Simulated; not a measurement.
# Ba2LaNbC6, r2SCAN: a self-consistent calculation at fixed positions

Program: an electronic-structure code (development build), plane waves with its own PAW datasets. The cell is a known structure type with other elements put in, at an estimated volume. It was generated, and needn't be a real material.

## Input

Lengths are in Å, energies in eV and positions fractional. Keys for the starting density, mixing and convergence are left out.

```yaml
crystal:
  lattice:
    - [1.734401, 3.009051, 4.883793]
    - [1.734401, -3.009051, 4.883793]
    - [3.468961, 0.0, -4.883793]
  atoms:
    - { symbol: Ba, position: [0.2524, 0.2524, 0.7546] }
    - { symbol: Ba, position: [0.7476, 0.7476, 0.2454] }
    - { symbol: La, position: [0.0, 0.0, 0.0] }
    - { symbol: Nb, position: [0.5, 0.5, 0.5] }
    - { symbol: C, position: [0.281, 0.281, 0.356] }
    - { symbol: C, position: [0.719, 0.719, 0.644] }
    - { symbol: C, position: [0.274, 0.758, 0.7323] }
    - { symbol: C, position: [0.242, 0.726, 0.2677] }
    - { symbol: C, position: [0.726, 0.242, 0.2677] }
    - { symbol: C, position: [0.758, 0.274, 0.7323] }
kpoints:
  mp_grid: { grid: [4, 4, 4], shift: [0.0, 0.0, 0.0] }
magnetization:
  spin_polarized: false
scf:
  occupations: { method: fermi_dirac, width: 0.1158 }
  lower_state_search: "off"
hamiltonian:
  pseudopotentials: { kind: paw }
  xc: r2scan
basis:
  ecutwfc: 500
```

## Result

- Free energy: -24251.3193 eV per cell, -2425.1319 eV per atom (its zero depends on the PAW datasets)
- Energy extrapolated to zero smearing: -24251.2154 eV per cell
- Valence electrons: 68
- k-points at the start of the run: 24
- Spin: not polarised

Electrons near each atom are the smooth valence density's integral over a sphere (radii in Å: Ba 1.40, La 1.40, Nb 1.40, C 1.06). The spheres may overlap, only waves up to 11 Å⁻¹ are summed, and the values aren't ionic charges.

| Atom | Electrons |
|---|---|
| Ba 1 | 7.50 |
| Ba 2 | 7.50 |
| La 3 | 8.78 |
| Nb 4 | 13.05 |
| C 5 | 3.68 |
| C 6 | 3.68 |
| C 7 | 3.66 |
| C 8 | 3.66 |
| C 9 | 3.66 |
| C 10 | 3.66 |

Long-wave Fourier components of the smooth valence density, as its integral over the cell times exp(-iG·r), in electrons:

| h k l | d, Å | Re | Im |
|---|---|---|---|
| 0 1 0 | 4.909 | -4.71 | 0.00 |
| 1 0 0 | 4.909 | -4.71 | 0.00 |
| 0 0 1 | 4.903 | -7.85 | 0.00 |
| 1 1 -1 | 4.884 | -4.86 | 0.00 |
| 0 1 -1 | 4.246 | 9.98 | 0.00 |
| 1 0 -1 | 4.246 | 9.98 | 0.00 |
| 1 1 0 | 4.242 | 10.8 | 0.00 |
| 1 -1 0 | 3.009 | 13.2 | 0.00 |
| 0 1 1 | 3.005 | 14.6 | 0.00 |
| 1 0 1 | 3.005 | 14.6 | 0.00 |
| 1 2 -1 | 2.996 | 13.2 | 0.00 |
| 2 1 -1 | 2.996 | 13.2 | 0.00 |
| 1 1 -2 | 2.995 | 11.7 | 0.00 |
| 1 -1 1 | 2.565 | -4.03 | 0.00 |

This state isn't known to be the ground state.
